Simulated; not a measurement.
# Ag2S4Fe, a composed functional: a self-consistent calculation at fixed positions

Program: an electronic-structure code (development build), plane waves with its own PAW datasets. The cell is a crystal's, with a point defect. It was generated, and needn't be a real material.

## Input

Lengths are in Å, energies in eV and positions fractional. Keys for the starting density, mixing and convergence are left out.

```yaml
crystal:
  lattice:
    - [-8.1e-05, 5.816274, -0.000632]
    - [5.814352, -8.1e-05, -0.000336]
    - [2.907442, 2.908671, -5.291103]
  atoms:
    - { symbol: Ag, position: [0.031968, 0.97796, 0.017829] }
    - { symbol: Ag, position: [0.715183, 0.245174, 0.513729] }
    - { symbol: S, position: [0.377217, 0.388133, 0.765369] }
    - { symbol: S, position: [0.565816, 0.135063, 0.23402] }
    - { symbol: S, position: [0.86607, 0.816048, 0.732608] }
    - { symbol: S, position: [0.200556, 0.69357, 0.202006] }
    - { symbol: Fe, position: [0.310221, 0.785736, 0.477801] }
kpoints:
  mp_grid: { grid: [4, 4, 4], shift: [0.0, 0.0, 0.0] }
magnetization:
  spin_polarized: false
scf:
  occupations: { method: fermi_dirac }
  lower_state_search: "off"
hamiltonian:
  pseudopotentials: { kind: paw }
  xc:
    exchange: { pbe: { weight: 1.0, kappa: 1.196, mu: 0.2264 } }
    correlation: { pbe: { weight: 1.0, beta: 0.0639 } }
total_charge: -2
basis:
  ecutwfc: 420
```

## Result

- Free energy: -23302.8666 eV per cell, -3328.9809 eV per atom (its zero depends on the PAW datasets)
- Energy extrapolated to zero smearing: -23302.7585 eV per cell
- Valence electrons: 80
- k-points at the start of the run: 36
- Spin: not polarised

Electrons near each atom are the smooth valence density's integral over a sphere (radii in Å: Ag 1.40, S 1.32, Fe 1.40). The spheres may overlap, only waves up to 11 Å⁻¹ are summed, and the values aren't ionic charges.

| Atom | Electrons |
|---|---|
| Ag 1 | 18.33 |
| Ag 2 | 18.07 |
| S 3 | 5.39 |
| S 4 | 5.50 |
| S 5 | 5.22 |
| S 6 | 5.51 |
| Fe 7 | 15.83 |

Long-wave Fourier components of the smooth valence density, as its integral over the cell times exp(-iG·r), in electrons:

| h k l | d, Å | Re | Im |
|---|---|---|---|
| 0 0 1 | 5.291 | -12.3 | -2.15 |
| 1 0 1 | 5.098 | 17.6 | -6.73 |
| 1 0 0 | 5.096 | 4.20 | -2.69 |
| 0 1 1 | 5.096 | 14.7 | -0.20 |
| 0 1 0 | 5.096 | 19.4 | 1.78 |
| 1 -1 0 | 4.112 | -13.3 | -8.29 |
| 1 1 1 | 4.112 | -12.2 | -1.11 |
| 1 1 2 | 3.247 | 38.8 | -17.2 |
| 1 -1 1 | 3.247 | 35.5 | 6.84 |
| 1 -1 -1 | 3.247 | 36.4 | -14.1 |
| 1 1 0 | 3.246 | 36.4 | 6.13 |
| 1 0 2 | 3.016 | 11.2 | -3.69 |
| 0 1 2 | 3.016 | 12.0 | -3.51 |
| 1 0 -1 | 3.016 | 23.2 | -5.90 |

This state isn't known to be the ground state.
